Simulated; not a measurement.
# Mo4Ca4S8, a composed functional: a self-consistent calculation at fixed positions

Program: an electronic-structure code (development build), plane waves with its own PAW datasets. The cell is a known structure type with other elements put in, then strained and with its atoms displaced. It was generated, and needn't be a real material.

## Input

Lengths are in Å, energies in eV and positions fractional. Keys for the starting density, mixing and convergence are left out.

```yaml
crystal:
  lattice:
    - [4.062267, 5.98895, 0.010799]
    - [-3.455081, 5.990997, -0.00014]
    - [0.119257, 0.260326, 6.777567]
  atoms:
    - { symbol: Mo, position: [0.503947, 0.227398, 0.514733] }
    - { symbol: Mo, position: [0.485994, 0.773038, 0.477613] }
    - { symbol: Ca, position: [0.030417, 0.718532, 0.013923] }
    - { symbol: Ca, position: [0.971814, 0.27638, 0.99009] }
    - { symbol: Mo, position: [0.918599, 0.80971, 0.492694] }
    - { symbol: Mo, position: [0.081657, 0.193183, 0.502209] }
    - { symbol: S, position: [0.104395, 0.430966, 0.758229] }
    - { symbol: S, position: [0.893272, 0.566243, 0.245582] }
    - { symbol: S, position: [0.65905, 0.897324, 0.788146] }
    - { symbol: S, position: [0.341456, 0.105217, 0.220447] }
    - { symbol: S, position: [0.134507, 0.883833, 0.776135] }
    - { symbol: S, position: [0.869818, 0.120085, 0.230546] }
    - { symbol: S, position: [0.695646, 0.373687, 0.747708] }
    - { symbol: S, position: [0.308864, 0.628049, 0.249674] }
    - { symbol: Ca, position: [0.535716, 0.19858, 0.007701] }
    - { symbol: Ca, position: [0.46411, 0.795742, 0.990633] }
kpoints:
  mp_grid: { grid: [3, 3, 3], shift: [0.5, 0.0, 0.0] }
magnetization:
  spin_polarized: false
scf:
  occupations: { method: gaussian, width: 0.145 }
  lower_state_search: "off"
hamiltonian:
  pseudopotentials: { kind: paw }
  xc: { exchange: { slater: 0.51, b88: 0.49 }, correlation: pbe }
basis:
  ecutwfc: 420
```

## Result

- Free energy: -33705.0240 eV per cell, -2106.5640 eV per atom (its zero depends on the PAW datasets)
- Energy extrapolated to zero smearing: -33704.9344 eV per cell
- Valence electrons: 144
- k-points at the start of the run: 14
- Spin: not polarised

Electrons near each atom are the smooth valence density's integral over a sphere (radii in Å: Mo 1.40, Ca 1.40, S 1.32). The spheres may overlap, only waves up to 11 Å⁻¹ are summed, and the values aren't ionic charges.

| Atom | Electrons |
|---|---|
| Mo 1 | 12.18 |
| Mo 2 | 12.20 |
| Ca 3 | 9.21 |
| Ca 4 | 9.25 |
| Mo 5 | 12.30 |
| Mo 6 | 12.34 |
| S 7 | 5.44 |
| S 8 | 5.44 |
| S 9 | 5.55 |
| S 10 | 5.57 |
| S 11 | 5.42 |
| S 12 | 5.45 |
| S 13 | 5.30 |
| S 14 | 5.35 |
| Ca 15 | 8.99 |
| Ca 16 | 8.99 |

Long-wave Fourier components of the smooth valence density, as its integral over the cell times exp(-iG·r), in electrons:

| h k l | d, Å | Re | Im |
|---|---|---|---|
| 0 0 1 | 6.777 | -10.2 | -1.17 |
| 1 0 0 | 6.507 | 2.90 | -0.88 |
| 0 1 0 | 6.222 | 13.3 | -0.23 |
| 1 1 0 | 5.986 | -6.81 | -0.55 |
| 1 0 1 | 4.781 | -0.50 | 0.53 |
| 1 0 -1 | 4.611 | 6.32 | 0.48 |
| 0 1 1 | 4.598 | -4.51 | 0.32 |
| 1 1 1 | 4.576 | 2.45 | -0.01 |
| 0 1 -1 | 4.569 | -9.08 | 0.48 |
| 1 1 -1 | 4.402 | 3.39 | 0.08 |
| 1 -1 0 | 3.753 | -6.95 | 0.27 |
| 2 1 0 | 3.598 | -8.04 | -0.18 |
| 1 2 0 | 3.453 | -1.46 | 1.16 |
| 0 0 2 | 3.389 | 34.0 | 1.86 |

This state isn't known to be the ground state.
